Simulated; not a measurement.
# O6Ce2Co2, r2SCAN: a self-consistent calculation at fixed positions

Program: an electronic-structure code (development build), plane waves with its own PAW datasets. The cell is a known structure type with other elements put in, at an estimated volume. It was generated, and needn't be a real material.

## Input

Lengths are in Å, energies in eV and positions fractional. Keys for the starting density, mixing and convergence are left out.

```yaml
crystal:
  lattice:
    - [2.586404, 2.69102095, 3.78043929]
    - [5.31218417, 0.0, 0.0]
    - [-2.586404, 2.69102095, -3.78043929]
  atoms:
    - { symbol: O, position: [0.6932, 0.25, 0.6932] }
    - { symbol: O, position: [0.3068, 0.75, 0.3068] }
    - { symbol: Ce, position: [0.25019, 0.25, 0.25019], spin: 1.0 }
    - { symbol: Ce, position: [0.74981, 0.75, 0.74981], spin: 1.0 }
    - { symbol: O, position: [0.2625, 0.7948, 0.8039] }
    - { symbol: O, position: [0.8039, 0.7052, 0.2625] }
    - { symbol: O, position: [0.7375, 0.2052, 0.1961] }
    - { symbol: O, position: [0.1961, 0.2948, 0.7375] }
    - { symbol: Co, position: [0.5, 0.5, 0.0], spin: 3.0 }
    - { symbol: Co, position: [0.0, 0.0, 0.5], spin: 3.0 }
kpoints:
  mp_grid: { grid: [4, 4, 4], shift: [0.5, 0.5, 0.5] }
magnetization:
  spin_polarized: true
scf:
  occupations: { method: fermi_dirac, width: 0.1129 }
hamiltonian:
  pseudopotentials: { kind: paw }
  xc: r2scan
basis:
  ecutwfc: 500
```

## Result

- Free energy: -26863.9164 eV per cell, -2686.3916 eV per atom (its zero depends on the PAW datasets)
- Energy extrapolated to zero smearing: -26863.8189 eV per cell
- Valence electrons: 94
- k-points at the start of the run: 32 (the crystal's symmetry wasn't imposed)
- Spin: collinear
- Total spin moment of the cell: about 2.0 μB

Electrons near each atom are the smooth valence density's integral over a sphere (radii in Å: O 0.95, Ce 1.40, Co 1.39). The spheres may overlap, only waves up to 11 Å⁻¹ are summed, and the values aren't ionic charges. The spin moments are the program's own, from other spheres that don't overlap.

| Atom | Electrons | Spin moment, μB |
|---|---|---|
| O 1 | 5.77 | -0.02 |
| O 2 | 5.77 | -0.02 |
| Ce 3 | 9.26 | 0.70 |
| Ce 4 | 9.26 | 0.70 |
| O 5 | 5.77 | -0.02 |
| O 6 | 5.77 | -0.02 |
| O 7 | 5.77 | -0.02 |
| O 8 | 5.77 | -0.02 |
| Co 9 | 17.92 | 0.28 |
| Co 10 | 17.92 | 0.29 |

Long-wave Fourier components of the smooth valence density, as its integral over the cell times exp(-iG·r), in electrons:

| h k l | d, Å | Re | Im |
|---|---|---|---|
| 0 0 1 | 4.385 | -1.05 | 0.00 |
| 1 0 0 | 4.385 | -1.05 | 0.00 |
| 1 0 -1 | 3.780 | -24.4 | 0.00 |
| 0 1 -1 | 3.780 | -23.8 | 0.00 |
| 1 1 0 | 3.780 | 23.8 | 0.00 |
| 1 0 1 | 2.691 | -22.0 | 0.00 |
| 0 1 1 | 2.691 | -21.7 | 0.00 |
| 1 -1 0 | 2.691 | 21.7 | 0.00 |
| 1 1 -2 | 2.656 | 23.2 | 0.00 |
| 2 1 -1 | 2.656 | -23.2 | 0.00 |
| 1 2 -1 | 2.656 | -23.0 | 0.00 |
| 1 1 1 | 2.293 | 0.93 | 0.00 |
| 1 -1 1 | 2.293 | -0.93 | 0.00 |
| 0 1 -2 | 2.283 | 10.6 | 0.00 |

This state isn't known to be the ground state. An open f shell has many self-consistent states, and a run often ends in a higher one.
